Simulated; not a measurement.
# Rh3Zr, a composed functional: a self-consistent calculation at fixed positions

Program: an electronic-structure code (development build), plane waves with its own PAW datasets. The cell matches entry 1538605 of the Crystallography Open Database, at 1.045 times its volume per atom.

## Input

Lengths are in Å, energies in eV and positions fractional. Keys for the starting density, mixing and convergence are left out.

```yaml
crystal:
  lattice:
    - [3.94404537, 0.0, 0.0]
    - [0.0, 3.94404537, 0.0]
    - [0.0, 0.0, 3.94404537]
  atoms:
    - { symbol: Rh, position: [0.0, 0.5, 0.5] }
    - { symbol: Rh, position: [0.5, 0.0, 0.5] }
    - { symbol: Rh, position: [0.5, 0.5, 0.0] }
    - { symbol: Zr, position: [0.0, 0.0, 0.0] }
kpoints:
  mp_grid: { grid: [3, 3, 3], shift: [0, 0, 0] }
magnetization:
  spin_polarized: false
scf:
  occupations: { method: gaussian, width: 0.02 }
hamiltonian:
  pseudopotentials: { kind: paw }
  xc: { exchange: pbe, correlation: pbe, exx: { coeff: 0.346 } }
basis:
  ecutwfc: 420
```

## Result

The hybrid ran on the mesh above. Its free energy and density were then corrected to a 5×5×5 mesh, by adding the change that a PBE run showed between the two meshes.

- Free energy: -23403.8621 eV per cell, -5850.9655 eV per atom (its zero depends on the PAW datasets)
- Valence electrons: 63
- k-points at the start of the run: 4
- Spin: not polarised

Electrons near each atom are the smooth valence density's integral over a sphere (radii in Å: Rh 1.40, Zr 1.40). The spheres may overlap, only waves up to 11 Å⁻¹ are summed, and the values aren't ionic charges.

| Atom | Electrons |
|---|---|
| Rh 1 | 16.45 |
| Rh 2 | 16.45 |
| Rh 3 | 16.45 |
| Zr 4 | 10.08 |

Long-wave Fourier components of the smooth valence density, as its integral over the cell times exp(-iG·r), in electrons:

| h k l | d, Å | Re | Im |
|---|---|---|---|
| 0 0 1 | 3.944 | -5.29 | 0.00 |
| 0 1 0 | 3.944 | -5.29 | 0.00 |
| 1 0 0 | 3.944 | -5.29 | 0.00 |
| 0 1 1 | 2.789 | -4.74 | 0.00 |
| 0 1 -1 | 2.789 | -4.74 | 0.00 |
| 1 0 1 | 2.789 | -4.74 | 0.00 |
| 1 0 -1 | 2.789 | -4.74 | 0.00 |
| 1 1 0 | 2.789 | -4.74 | 0.00 |
| 1 -1 0 | 2.789 | -4.74 | 0.00 |
| 1 1 1 | 2.277 | 27.9 | 0.00 |
| 1 1 -1 | 2.277 | 27.9 | 0.00 |
| 1 -1 1 | 2.277 | 27.9 | 0.00 |
| 1 -1 -1 | 2.277 | 27.9 | 0.00 |
| 0 0 2 | 1.972 | 22.5 | 0.00 |

This state isn't known to be the ground state.
